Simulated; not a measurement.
# Os2Sb4, PBE: a self-consistent calculation at fixed positions

Program: an electronic-structure code (development build), plane waves with its own PAW datasets. The cell matches entry 4340967 of the Crystallography Open Database, at 0.985 times its volume per atom.

## Input

Lengths are in Å, energies in eV and positions fractional. Keys for the starting density, mixing and convergence are left out.

```yaml
crystal:
  lattice:
    - [5.907514, 0.0, 0.0]
    - [0.0, 6.661609, 0.0]
    - [0.0, 0.0, 3.187895]
  atoms:
    - { symbol: Os, position: [0.0, 0.0, 0.0] }
    - { symbol: Os, position: [0.5, 0.5, 0.5] }
    - { symbol: Sb, position: [0.18045, 0.35889, 0.0] }
    - { symbol: Sb, position: [0.81955, 0.64111, 0.0] }
    - { symbol: Sb, position: [0.68045, 0.14111, 0.5] }
    - { symbol: Sb, position: [0.31955, 0.85889, 0.5] }
kpoints:
  mp_grid: { grid: [3, 3, 6], shift: [0.5, 0.0, 0.0] }
magnetization:
  spin_polarized: false
scf:
  occupations: { method: fermi_dirac }
  lower_state_search: "off"
hamiltonian:
  pseudopotentials: { kind: paw }
  xc: pbe
basis:
  ecutwfc: 420
```

## Result

- Free energy: -48706.8269 eV per cell, -8117.8045 eV per atom (its zero depends on the PAW datasets)
- Energy extrapolated to zero smearing: -48706.8233 eV per cell
- Valence electrons: 92
- k-points at the start of the run: 16
- Spin: not polarised

Electrons near each atom are the smooth valence density's integral over a sphere (radii in Å: Os 1.40, Sb 1.40). The spheres may overlap, only waves up to 11 Å⁻¹ are summed, and the values aren't ionic charges.

| Atom | Electrons |
|---|---|
| Os 1 | 15.05 |
| Os 2 | 15.05 |
| Sb 3 | 13.32 |
| Sb 4 | 13.32 |
| Sb 5 | 13.32 |
| Sb 6 | 13.32 |

Long-wave Fourier components of the smooth valence density, as its integral over the cell times exp(-iG·r), in electrons:

| h k l | d, Å | Re | Im |
|---|---|---|---|
| 1 1 0 | 4.420 | 12.2 | 0.00 |
| 1 -1 0 | 4.420 | 12.2 | 0.00 |
| 0 2 0 | 3.331 | 12.3 | 0.00 |
| 2 0 0 | 2.954 | -4.57 | 0.00 |
| 1 2 0 | 2.901 | 30.4 | 0.00 |
| 1 -2 0 | 2.901 | -30.4 | 0.00 |
| 0 1 1 | 2.876 | -4.19 | 0.00 |
| 0 1 -1 | 2.876 | -4.19 | 0.00 |
| 1 0 1 | 2.805 | 31.3 | 0.00 |
| 1 0 -1 | 2.805 | 31.3 | 0.00 |
| 2 1 0 | 2.700 | -19.2 | 0.00 |
| 2 -1 0 | 2.700 | 19.2 | 0.00 |
| 1 1 1 | 2.586 | -21.8 | 0.00 |
| 1 1 -1 | 2.586 | -21.8 | 0.00 |

This state isn't known to be the ground state.
